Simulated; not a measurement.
# Au3Lu3In2, r2SCAN: a self-consistent calculation at fixed positions

Program: an electronic-structure code (development build), plane waves with its own PAW datasets. The cell is a crystal's, with a point defect. It was generated, and needn't be a real material.

## Input

Lengths are in Å, energies in eV and positions fractional. Keys for the starting density, mixing and convergence are left out.

```yaml
crystal:
  lattice:
    - [7.630842, 0.014575, 0.073322]
    - [-3.802799, 6.771509, -0.115232]
    - [0.037899, -0.046895, 3.902507]
  atoms:
    - { symbol: Au, position: [0.989148, 0.999088, 0.487346] }
    - { symbol: Au, position: [0.336494, 0.678705, 0.994474] }
    - { symbol: Au, position: [0.674503, 0.343059, 0.996598] }
    - { symbol: Lu, position: [0.599466, 0.009373, 0.512812] }
    - { symbol: Lu, position: [0.400998, 0.410405, 0.509913] }
    - { symbol: Lu, position: [0.003979, 0.605677, 0.502084] }
    - { symbol: In, position: [0.244684, 0.979808, 0.005249] }
    - { symbol: In, position: [0.986933, 0.245038, 0.99241] }
kpoints:
  mp_grid: { grid: [3, 3, 5], shift: [0.5, 0.5, 0.0] }
magnetization:
  spin_polarized: false
scf:
  occupations: { method: cold, width: 0.1314 }
  lower_state_search: "off"
hamiltonian:
  pseudopotentials: { kind: paw }
  xc: r2scan
basis:
  ecutwfc: 500
```

## Result

- Free energy: -94949.9484 eV per cell, -11868.7435 eV per atom (its zero depends on the PAW datasets)
- Energy extrapolated to zero smearing: -94949.9467 eV per cell
- Valence electrons: 158
- k-points at the start of the run: 23
- Spin: not polarised

Electrons near each atom are the smooth valence density's integral over a sphere (radii in Å: Au 1.40, Lu 1.40, In 1.40). The spheres may overlap, only waves up to 11 Å⁻¹ are summed, and the values aren't ionic charges.

| Atom | Electrons |
|---|---|
| Au 1 | 17.96 |
| Au 2 | 17.95 |
| Au 3 | 17.92 |
| Lu 4 | 22.72 |
| Lu 5 | 22.67 |
| Lu 6 | 22.71 |
| In 7 | 11.57 |
| In 8 | 11.58 |

Long-wave Fourier components of the smooth valence density, as its integral over the cell times exp(-iG·r), in electrons:

| h k l | d, Å | Re | Im |
|---|---|---|---|
| 0 1 0 | 6.777 | -2.48 | -8.19 |
| 1 0 0 | 6.660 | -2.01 | -9.21 |
| 1 -1 0 | 6.637 | -17.0 | 0.48 |
| 0 0 1 | 3.901 | -25.6 | 2.86 |
| 1 1 0 | 3.895 | 22.1 | 22.6 |
| 1 -2 0 | 3.881 | 2.21 | 32.0 |
| 2 -1 0 | 3.815 | 8.02 | -29.7 |
| 0 1 -1 | 3.416 | -6.37 | -5.57 |
| 1 -1 1 | 3.406 | -17.0 | -2.92 |
| 0 2 0 | 3.389 | 29.8 | 0.18 |
| 1 0 1 | 3.374 | -5.82 | -10.4 |
| 1 0 -1 | 3.358 | -5.22 | -4.63 |
| 0 1 1 | 3.347 | -4.62 | -8.08 |
| 2 0 0 | 3.330 | 28.7 | 2.55 |

This state isn't known to be the ground state.
